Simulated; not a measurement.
# Ni5Tb, PBE: a self-consistent calculation at fixed positions

Program: an electronic-structure code (development build), plane waves with its own PAW datasets. The cell is strained, with displaced atoms. It was generated, and needn't be a real material.

## Input

Lengths are in Å, energies in eV and positions fractional. Keys for the starting density, mixing and convergence are left out.

```yaml
crystal:
  lattice:
    - [5.023727, -0.030844, 0.047735]
    - [-2.538576, 4.434084, -0.074758]
    - [0.038683, -0.047621, 3.894076]
  atoms:
    - { symbol: Ni, position: [0.506427, 0.005324, 0.503454], spin: 2.0 }
    - { symbol: Ni, position: [0.501314, 0.491548, 0.505511], spin: -2.0 }
    - { symbol: Ni, position: [0.001497, 0.506521, 0.503678], spin: 2.0 }
    - { symbol: Ni, position: [0.324605, 0.666424, 0.002477], spin: -2.0 }
    - { symbol: Ni, position: [0.67344, 0.335565, 0.01104], spin: 2.0 }
    - { symbol: Tb, position: [0.003866, 0.002971, 0.989502], spin: -6.0 }
kpoints:
  mp_grid: { grid: [4, 4, 5], shift: [0.5, 0.0, 0.5] }
magnetization:
  spin_polarized: true
scf:
  occupations: { method: fermi_dirac, width: 0.0896 }
hamiltonian:
  pseudopotentials: { kind: paw }
  xc: pbe
basis:
  ecutwfc: 420
```

## Result

- Free energy: -39144.1101 eV per cell, -6524.0183 eV per atom (its zero depends on the PAW datasets)
- Energy extrapolated to zero smearing: -39143.9555 eV per cell
- Valence electrons: 109
- k-points at the start of the run: 40
- Spin: collinear
- Total spin moment of the cell: about -7.5 μB

Electrons near each atom are the smooth valence density's integral over a sphere (radii in Å: Ni 1.38, Tb 1.40). The spheres may overlap, only waves up to 11 Å⁻¹ are summed, and the values aren't ionic charges. The spin moments are the program's own, from other spheres that don't overlap.

| Atom | Electrons | Spin moment, μB |
|---|---|---|
| Ni 1 | 17.79 | -0.36 |
| Ni 2 | 17.79 | -0.36 |
| Ni 3 | 17.83 | -0.35 |
| Ni 4 | 17.80 | -0.32 |
| Ni 5 | 17.84 | -0.33 |
| Tb 6 | 16.77 | -5.87 |

Long-wave Fourier components of the smooth valence density, as its integral over the cell times exp(-iG·r), in electrons:

| h k l | d, Å | Re | Im |
|---|---|---|---|
| 0 1 0 | 4.418 | -17.0 | -0.89 |
| 1 -1 0 | 4.389 | -17.9 | -1.64 |
| 1 0 0 | 4.344 | -15.4 | 0.17 |
| 0 0 1 | 3.893 | -1.42 | 0.82 |
| 0 1 -1 | 2.955 | 11.7 | -0.33 |
| 1 -1 1 | 2.954 | 9.85 | 2.17 |
| 1 0 1 | 2.906 | 13.0 | -0.08 |
| 1 0 -1 | 2.892 | 11.6 | -1.72 |
| 0 1 1 | 2.887 | 10.4 | 1.35 |
| 1 -1 -1 | 2.872 | 10.8 | -0.26 |
| 1 -2 0 | 2.554 | 22.4 | 2.59 |
| 1 1 0 | 2.527 | 22.2 | 1.67 |
| 2 -1 0 | 2.511 | 22.0 | 0.17 |
| 0 2 0 | 2.209 | 31.3 | -0.67 |

This state isn't known to be the ground state. An open f shell has many self-consistent states, and a run often ends in a higher one.
